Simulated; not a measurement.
# IrZrKF3V, a composed functional: a self-consistent calculation at fixed positions

Program: an electronic-structure code (development build), plane waves with its own PAW datasets. The cell is a stack of two films. It was generated, and needn't be a real material.

## Input

Lengths are in Å, energies in eV and positions fractional. Keys for the starting density, mixing and convergence are left out.

```yaml
crystal:
  lattice:
    - [3.648154, -0.016946, -0.008664]
    - [0.016946, -3.643648, 0.021096]
    - [-0.019777, -0.048156, 8.28015]
  atoms:
    - { symbol: Ir, position: [0.199478, 0.131336, 0.073989] }
    - { symbol: Zr, position: [0.683845, 0.633893, 0.220281] }
    - { symbol: K, position: [0.27132, 0.362299, 0.495256] }
    - { symbol: F, position: [0.768265, 0.366283, 0.803793] }
    - { symbol: F, position: [0.281386, 0.859493, 0.80628] }
    - { symbol: F, position: [0.764351, 0.86454, 0.490783] }
    - { symbol: V, position: [0.76563, 0.861693, 0.80475] }
kpoints:
  mp_grid: { grid: [5, 5, 2], shift: [0.5, 0.5, 0.5] }
magnetization:
  spin_polarized: false
scf:
  occupations: { method: fermi_dirac }
  lower_state_search: "off"
hamiltonian:
  pseudopotentials: { kind: paw }
  xc: { exchange: { slater: 0.89, rpbe: 0.11 }, correlation: pbe }
basis:
  ecutwfc: 420
```

## Result

- Free energy: -22355.3877 eV per cell, -3193.6268 eV per atom (its zero depends on the PAW datasets)
- Energy extrapolated to zero smearing: -22355.2991 eV per cell
- Valence electrons: 72
- k-points at the start of the run: 25
- Spin: not polarised

Electrons near each atom are the smooth valence density's integral over a sphere (radii in Å: Ir 1.40, Zr 1.40, K 1.40, F 0.96, V 1.40). The spheres may overlap, only waves up to 11 Å⁻¹ are summed, and the values aren't ionic charges.

| Atom | Electrons |
|---|---|
| Ir 1 | 15.76 |
| Zr 2 | 9.93 |
| K 3 | 7.95 |
| F 4 | 6.78 |
| F 5 | 6.79 |
| F 6 | 6.64 |
| V 7 | 13.62 |

Long-wave Fourier components of the smooth valence density, as its integral over the cell times exp(-iG·r), in electrons:

| h k l | d, Å | Re | Im |
|---|---|---|---|
| 0 0 1 | 8.280 | 9.99 | 5.72 |
| 0 0 2 | 4.140 | -4.45 | 1.84 |
| 1 0 0 | 3.648 | 0.99 | 4.90 |
| 0 1 0 | 3.643 | 9.23 | 4.03 |
| 0 1 1 | 3.349 | 2.19 | 2.07 |
| 1 0 -1 | 3.344 | 10.1 | -6.81 |
| 1 0 1 | 3.332 | -4.32 | -3.97 |
| 0 1 -1 | 3.321 | 12.7 | -9.85 |
| 0 0 3 | 2.760 | -26.7 | -14.9 |
| 0 1 2 | 2.751 | -4.49 | -12.0 |
| 1 0 -2 | 2.744 | 13.5 | -13.7 |
| 1 0 2 | 2.730 | -7.08 | -16.1 |
| 0 1 -2 | 2.719 | 11.6 | -11.3 |
| 1 1 0 | 2.590 | -11.2 | -6.99 |

This state isn't known to be the ground state.
